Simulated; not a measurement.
# ErTa2Ir3, a composed functional: a self-consistent calculation at fixed positions

Program: an electronic-structure code (development build), plane waves with its own PAW datasets. The cell is a known structure type with other elements put in, at an estimated volume. It was generated, and needn't be a real material.

## Input

Lengths are in Å, energies in eV and positions fractional. Keys for the starting density, mixing and convergence are left out.

```yaml
crystal:
  lattice:
    - [2.805811, 4.859803, 0.0]
    - [-2.805811, 4.859803, 0.0]
    - [0.0, 0.0, 3.389841]
  atoms:
    - { symbol: Er, position: [0.0, 0.0, 0.0] }
    - { symbol: Ta, position: [0.3333, 0.3334, 0.0] }
    - { symbol: Ta, position: [0.6666, 0.6667, 0.0] }
    - { symbol: Ir, position: [0.5, 0.5, 0.5] }
    - { symbol: Ir, position: [0.5, 0.0, 0.5] }
    - { symbol: Ir, position: [0.0, 0.5, 0.5] }
kpoints:
  mp_grid: { grid: [4, 4, 5], shift: [0.0, 0.0, 0.5] }
magnetization:
  spin_polarized: false
scf:
  occupations: { method: fermi_dirac }
  lower_state_search: "off"
hamiltonian:
  pseudopotentials: { kind: paw }
  xc: { exchange: pbe, correlation: lda }
basis:
  ecutwfc: 420
```

## Result

- Free energy: -68267.7080 eV per cell, -11377.9513 eV per atom (its zero depends on the PAW datasets)
- Energy extrapolated to zero smearing: -68267.4258 eV per cell
- Valence electrons: 99
- k-points at the start of the run: 21
- Spin: not polarised

Electrons near each atom are the smooth valence density's integral over a sphere (radii in Å: Er 1.40, Ta 1.40, Ir 1.40). The spheres may overlap, only waves up to 11 Å⁻¹ are summed, and the values aren't ionic charges.

| Atom | Electrons |
|---|---|
| Er 1 | 20.18 |
| Ta 2 | 12.69 |
| Ta 3 | 12.69 |
| Ir 4 | 16.98 |
| Ir 5 | 16.98 |
| Ir 6 | 16.98 |

Long-wave Fourier components of the smooth valence density, as its integral over the cell times exp(-iG·r), in electrons:

| h k l | d, Å | Re | Im |
|---|---|---|---|
| 0 1 0 | 4.860 | -5.22 | 0.00 |
| 1 0 0 | 4.860 | -5.22 | 0.00 |
| 1 1 0 | 4.860 | -5.21 | 0.00 |
| 0 0 1 | 3.390 | -2.55 | 0.00 |
| 1 -1 0 | 2.806 | 16.8 | 0.01 |
| 1 2 0 | 2.806 | 16.8 | 0.00 |
| 2 1 0 | 2.806 | 16.8 | 0.00 |
| 0 1 1 | 2.780 | 17.1 | 0.00 |
| 0 1 -1 | 2.780 | 17.1 | 0.00 |
| 1 0 1 | 2.780 | 17.1 | 0.00 |
| 1 0 -1 | 2.780 | 17.1 | 0.00 |
| 1 1 1 | 2.780 | 17.1 | 0.00 |
| 1 1 -1 | 2.780 | 17.1 | 0.00 |
| 0 2 0 | 2.430 | 31.1 | 0.00 |

This state isn't known to be the ground state.
